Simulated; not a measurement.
# V6Ge2, r2SCAN0: a self-consistent calculation at fixed positions

Program: an electronic-structure code (development build), plane waves with its own PAW datasets. The cell is a known structure type with other elements put in, at an estimated volume. It was generated, and needn't be a real material.

## Input

Lengths are in Å, energies in eV and positions fractional. Keys for the starting density, mixing and convergence are left out.

```yaml
crystal:
  lattice:
    - [4.679537, 0.0, 0.0]
    - [0.0, 4.679537, 0.0]
    - [0.0, 0.0, 4.679537]
  atoms:
    - { symbol: V, position: [0.25, 0.0, 0.5] }
    - { symbol: V, position: [0.5, 0.75, 0.0] }
    - { symbol: V, position: [0.75, 0.0, 0.5] }
    - { symbol: V, position: [0.5, 0.25, 0.0] }
    - { symbol: V, position: [0.0, 0.5, 0.75] }
    - { symbol: V, position: [0.0, 0.5, 0.25] }
    - { symbol: Ge, position: [0.0, 0.0, 0.0] }
    - { symbol: Ge, position: [0.5, 0.5, 0.5] }
kpoints:
  mp_grid: { grid: [2, 2, 2], shift: [0, 0, 0] }
magnetization:
  spin_polarized: false
scf:
  occupations: { method: gaussian, width: 0.0143 }
hamiltonian:
  pseudopotentials: { kind: paw }
  xc: r2scan0
basis:
  ecutwfc: 500
```

## Result

The hybrid ran on the mesh above. Its free energy and density were then corrected to a 4×4×4 mesh, by adding the change that an r2SCAN run showed between the two meshes.

- Free energy: -26096.0633 eV per cell, -3262.0079 eV per atom (its zero depends on the PAW datasets)
- Valence electrons: 106
- k-points at the start of the run: 4
- Spin: not polarised

Electrons near each atom are the smooth valence density's integral over a sphere (radii in Å: V 1.40, Ge 1.40). The spheres may overlap, only waves up to 11 Å⁻¹ are summed, and the values aren't ionic charges.

| Atom | Electrons |
|---|---|
| V 1 | 12.66 |
| V 2 | 12.66 |
| V 3 | 12.66 |
| V 4 | 12.66 |
| V 5 | 12.66 |
| V 6 | 12.66 |
| Ge 7 | 13.60 |
| Ge 8 | 13.60 |

Long-wave Fourier components of the smooth valence density, as its integral over the cell times exp(-iG·r), in electrons:

| h k l | d, Å | Re | Im |
|---|---|---|---|
| 0 1 1 | 3.309 | 2.54 | 0.00 |
| 0 1 -1 | 3.309 | 2.54 | 0.00 |
| 1 0 1 | 3.309 | 2.54 | 0.00 |
| 1 0 -1 | 3.309 | 2.54 | 0.00 |
| 1 1 0 | 3.309 | 2.54 | 0.00 |
| 1 -1 0 | 3.309 | 2.54 | 0.00 |
| 0 0 2 | 2.340 | 30.0 | 0.00 |
| 0 2 0 | 2.340 | 30.0 | 0.00 |
| 2 0 0 | 2.340 | 30.0 | 0.00 |
| 0 1 2 | 2.093 | 23.5 | 0.00 |
| 0 1 -2 | 2.093 | 23.5 | 0.00 |
| 0 2 1 | 2.093 | -23.5 | 0.00 |
| 0 2 -1 | 2.093 | -23.5 | 0.00 |
| 1 0 2 | 2.093 | -23.5 | 0.00 |

This state isn't known to be the ground state.
